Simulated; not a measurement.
# RbH2Sn, r2SCAN: a self-consistent calculation at fixed positions

Program: an electronic-structure code (development build), plane waves with its own PAW datasets. The cell is a known structure type with other elements put in, at an estimated volume. It was generated, and needn't be a real material.

## Input

Lengths are in Å, energies in eV and positions fractional. Keys for the starting density, mixing and convergence are left out.

```yaml
crystal:
  lattice:
    - [3.441564, 0.0, 0.0]
    - [-1.720782, 2.980488, 0.0]
    - [-1.720782, 0.993496, 8.005311]
  atoms:
    - { symbol: Rb, position: [0.5, 0.5, 0.5] }
    - { symbol: H, position: [0.264, 0.736, 0.792] }
    - { symbol: H, position: [0.736, 0.264, 0.208] }
    - { symbol: Sn, position: [0.0, 0.0, 0.0] }
kpoints:
  mp_grid: { grid: [6, 6, 3], shift: [0.5, 0.5, 0.0] }
magnetization:
  spin_polarized: false
scf:
  occupations: { method: fermi_dirac }
  lower_state_search: "off"
hamiltonian:
  pseudopotentials: { kind: paw }
  xc: r2scan
basis:
  ecutwfc: 500
```

## Result

- Free energy: -9346.4259 eV per cell, -2336.6065 eV per atom (its zero depends on the PAW datasets)
- Energy extrapolated to zero smearing: -9346.4049 eV per cell
- Valence electrons: 25
- k-points at the start of the run: 33
- Spin: not polarised

Electrons near each atom are the smooth valence density's integral over a sphere (radii in Å: Rb 1.40, H 0.66, Sn 1.40). The spheres may overlap, only waves up to 11 Å⁻¹ are summed, and the values aren't ionic charges.

| Atom | Electrons |
|---|---|
| Rb 1 | 7.49 |
| H 2 | 0.57 |
| H 3 | 0.57 |
| Sn 4 | 11.99 |

Long-wave Fourier components of the smooth valence density, as its integral over the cell times exp(-iG·r), in electrons:

| h k l | d, Å | Re | Im |
|---|---|---|---|
| 0 0 1 | 8.005 | 5.53 | 0.00 |
| 0 0 2 | 4.003 | 13.7 | 0.00 |
| 0 1 0 | 2.958 | 3.78 | 0.00 |
| 1 0 0 | 2.958 | 3.78 | 0.00 |
| 1 -1 -1 | 2.958 | 3.77 | 0.00 |
| 0 1 1 | 2.893 | 10.4 | 0.00 |
| 1 0 -1 | 2.893 | 10.4 | 0.00 |
| 1 -1 0 | 2.893 | 10.4 | 0.00 |
| 0 1 -1 | 2.670 | 12.1 | 0.00 |
| 1 0 1 | 2.670 | 12.1 | 0.00 |
| 1 -1 -2 | 2.670 | 12.1 | 0.00 |
| 0 0 3 | 2.668 | 2.99 | 0.00 |
| 0 1 2 | 2.533 | 3.23 | 0.00 |
| 1 0 -2 | 2.533 | 3.23 | 0.00 |

This state isn't known to be the ground state.
